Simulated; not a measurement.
# Nb4B4Co4, r2SCAN: a self-consistent calculation at fixed positions

Program: an electronic-structure code (development build), plane waves with its own PAW datasets. The cell is a known structure type with other elements put in, then strained and with its atoms displaced. It was generated, and needn't be a real material.

## Input

Lengths are in Å, energies in eV and positions fractional. Keys for the starting density, mixing and convergence are left out.

```yaml
crystal:
  lattice:
    - [5.600359, 0.06383, -0.027106]
    - [0.035934, 3.161674, -0.064019]
    - [-0.031322, -0.131406, 6.510153]
  atoms:
    - { symbol: Nb, position: [0.026603, 0.246969, 0.170126] }
    - { symbol: Nb, position: [0.472685, 0.74488, 0.669532] }
    - { symbol: Nb, position: [0.527491, 0.257045, 0.328111] }
    - { symbol: Nb, position: [0.971972, 0.735541, 0.827954] }
    - { symbol: B, position: [0.265966, 0.247785, 0.853647] }
    - { symbol: B, position: [0.225296, 0.759264, 0.364752] }
    - { symbol: B, position: [0.770978, 0.239625, 0.637383] }
    - { symbol: B, position: [0.733854, 0.742241, 0.129435] }
    - { symbol: Co, position: [0.142972, 0.242151, 0.554114] }
    - { symbol: Co, position: [0.345124, 0.752331, 0.05925] }
    - { symbol: Co, position: [0.646189, 0.25051, 0.949705] }
    - { symbol: Co, position: [0.859125, 0.754439, 0.444399] }
kpoints:
  mp_grid: { grid: [3, 6, 3], shift: [0.0, 0.5, 0.5] }
magnetization:
  spin_polarized: false
scf:
  occupations: { method: fermi_dirac }
  lower_state_search: "off"
hamiltonian:
  pseudopotentials: { kind: paw }
  xc: r2scan
basis:
  ecutwfc: 500
```

## Result

- Free energy: -39410.7236 eV per cell, -3284.2270 eV per atom (its zero depends on the PAW datasets)
- Energy extrapolated to zero smearing: -39410.5811 eV per cell
- Valence electrons: 132
- k-points at the start of the run: 27
- Spin: not polarised

Electrons near each atom are the smooth valence density's integral over a sphere (radii in Å: Nb 1.40, B 1.15, Co 1.39). The spheres may overlap, only waves up to 11 Å⁻¹ are summed, and the values aren't ionic charges.

| Atom | Electrons |
|---|---|
| Nb 1 | 12.09 |
| Nb 2 | 12.04 |
| Nb 3 | 12.01 |
| Nb 4 | 12.10 |
| B 5 | 3.35 |
| B 6 | 3.40 |
| B 7 | 3.37 |
| B 8 | 3.39 |
| Co 9 | 18.01 |
| Co 10 | 17.87 |
| Co 11 | 17.93 |
| Co 12 | 17.93 |

Long-wave Fourier components of the smooth valence density, as its integral over the cell times exp(-iG·r), in electrons:

| h k l | d, Å | Re | Im |
|---|---|---|---|
| 0 0 1 | 6.506 | -0.10 | -0.79 |
| 1 0 0 | 5.599 | 1.55 | -0.51 |
| 1 0 -1 | 4.263 | -16.1 | 0.01 |
| 1 0 1 | 4.225 | -16.7 | 0.32 |
| 0 0 2 | 3.253 | 23.4 | -1.24 |
| 0 1 0 | 3.159 | 0.22 | -0.01 |
| 0 1 -1 | 2.888 | 1.16 | 0.21 |
| 1 0 -2 | 2.824 | 24.0 | -0.14 |
| 1 0 2 | 2.802 | -22.5 | 0.92 |
| 2 0 0 | 2.800 | 5.81 | -0.31 |
| 0 1 1 | 2.798 | -2.61 | -0.75 |
| 1 1 0 | 2.778 | 1.37 | 0.07 |
| 1 -1 0 | 2.725 | -0.23 | -1.25 |
| 1 1 -1 | 2.593 | 28.6 | 1.66 |

This state isn't known to be the ground state.
